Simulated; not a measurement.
# O2, PBE: a self-consistent calculation at fixed positions

Program: an electronic-structure code (development build), plane waves with its own PAW datasets. The system is an isolated atom, molecule or cluster in a periodic box.

## Input

Lengths are in Å, energies in eV and positions fractional. Keys for the starting density, mixing and convergence are left out.

```yaml
crystal:
  lattice:
    - [8.093461, 0.0, 0.0]
    - [0.0, 7.455146, 0.0]
    - [0.0, 0.0, 6.058797]
  atoms:
    - { symbol: O, position: [0.360643, 0.372924, 0.219361] }
    - { symbol: O, position: [0.270234, 0.191621, 0.32549] }
kpoints:
  mp_grid: { grid: [1, 1, 1], shift: [0.0, 0.0, 0.0] }
magnetization:
  spin_polarized: false
scf:
  occupations: { method: fermi_dirac }
  lower_state_search: "off"
hamiltonian:
  pseudopotentials: { kind: paw }
  xc: pbe
basis:
  ecutwfc: 420
```

## Result

- Free energy: -1126.1985 eV per cell, -563.0993 eV per atom (its zero depends on the PAW datasets)
- Energy extrapolated to zero smearing: -1126.0599 eV per cell
- Valence electrons: 12
- k-points at the start of the run: 1
- Spin: not polarised

Electrons near each atom are the smooth valence density's integral over a sphere (radii in Å: O 0.95). The spheres may overlap, only waves up to 11 Å⁻¹ are summed, and the values aren't ionic charges.

| Atom | Electrons |
|---|---|
| O 1 | 5.12 |
| O 2 | 5.12 |

Long-wave Fourier components of the smooth valence density, as its integral over the cell times exp(-iG·r), in electrons:

| h k l | d, Å | Re | Im |
|---|---|---|---|
| 1 0 0 | 8.094 | -4.36 | -10.0 |
| 0 1 0 | 7.455 | -1.92 | -9.32 |
| 0 0 1 | 6.059 | -1.45 | -10.2 |
| 1 1 0 | 5.483 | -5.78 | 4.07 |
| 1 -1 0 | 5.483 | 10.0 | -2.12 |
| 1 0 1 | 4.850 | -8.79 | 5.42 |
| 1 0 -1 | 4.850 | 8.16 | -2.26 |
| 0 1 1 | 4.702 | -9.38 | 3.36 |
| 0 1 -1 | 4.702 | 6.39 | -0.40 |
| 1 1 1 | 4.066 | 5.80 | 6.17 |
| 1 1 -1 | 4.066 | -1.68 | -3.29 |
| 1 -1 1 | 4.066 | -2.72 | -7.48 |
| 1 -1 -1 | 4.066 | 0.66 | 9.70 |
| 2 0 0 | 4.047 | -5.59 | 6.02 |

This state isn't known to be the ground state.
